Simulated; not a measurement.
# S4Au2Rh2, a composed functional: a self-consistent calculation at fixed positions

Program: an electronic-structure code (development build), plane waves with its own PAW datasets. The cell is a known structure type with other elements put in, then strained and with its atoms displaced. It was generated, and needn't be a real material.

## Input

Lengths are in Å, energies in eV and positions fractional. Keys for the starting density, mixing and convergence are left out.

```yaml
crystal:
  lattice:
    - [1.495279, 2.690722, -0.045171]
    - [-1.519697, 2.704819, -0.014754]
    - [-0.142033, -0.161555, 14.755679]
  atoms:
    - { symbol: S, position: [0.948307, 0.960996, 0.16478] }
    - { symbol: S, position: [0.968103, 0.024655, 0.655298] }
    - { symbol: S, position: [0.025724, 0.856326, 0.343613] }
    - { symbol: S, position: [0.943314, 0.054937, 0.854927] }
    - { symbol: Au, position: [0.980267, 0.045397, 0.50459] }
    - { symbol: Au, position: [0.967052, 0.948706, 0.006424] }
    - { symbol: Rh, position: [0.378128, 0.379695, 0.241218] }
    - { symbol: Rh, position: [0.664376, 0.68954, 0.740994] }
kpoints:
  mp_grid: { grid: [7, 7, 2], shift: [0.0, 0.5, 0.5] }
magnetization:
  spin_polarized: false
scf:
  occupations: { method: fermi_dirac }
  lower_state_search: "off"
hamiltonian:
  pseudopotentials: { kind: paw }
  xc: { exchange: r2scan, correlation: pbe }
basis:
  ecutwfc: 500
```

## Result

- Free energy: -42771.6370 eV per cell, -5346.4546 eV per atom (its zero depends on the PAW datasets)
- Energy extrapolated to zero smearing: -42771.5627 eV per cell
- Valence electrons: 96
- k-points at the start of the run: 49
- Spin: not polarised

Electrons near each atom are the smooth valence density's integral over a sphere (radii in Å: S 1.32, Au 1.40, Rh 1.40). The spheres may overlap, only waves up to 11 Å⁻¹ are summed, and the values aren't ionic charges.

| Atom | Electrons |
|---|---|
| S 1 | 6.84 |
| S 2 | 6.15 |
| S 3 | 6.01 |
| S 4 | 5.64 |
| Au 5 | 17.96 |
| Au 6 | 18.00 |
| Rh 7 | 17.93 |
| Rh 8 | 17.04 |

Long-wave Fourier components of the smooth valence density, as its integral over the cell times exp(-iG·r), in electrons:

| h k l | d, Å | Re | Im |
|---|---|---|---|
| 0 0 1 | 14.751 | 0.02 | -0.65 |
| 0 0 2 | 7.375 | -3.99 | -5.36 |
| 0 0 3 | 4.917 | 0.20 | 1.12 |
| 0 0 4 | 3.688 | 41.3 | 2.83 |
| 0 0 5 | 2.950 | -0.41 | -0.81 |
| 1 1 0 | 2.697 | 21.7 | 8.32 |
| 1 1 -1 | 2.664 | -20.3 | 13.5 |
| 1 1 1 | 2.643 | 18.6 | 1.80 |
| 0 1 0 | 2.642 | 16.3 | 3.78 |
| 1 0 0 | 2.621 | 16.2 | 6.30 |
| 0 1 1 | 2.604 | -12.4 | 8.00 |
| 0 1 -1 | 2.598 | 12.5 | 0.64 |
| 1 0 -1 | 2.593 | 14.7 | -0.97 |
| 1 0 1 | 2.568 | -15.2 | 2.28 |

This state isn't known to be the ground state.
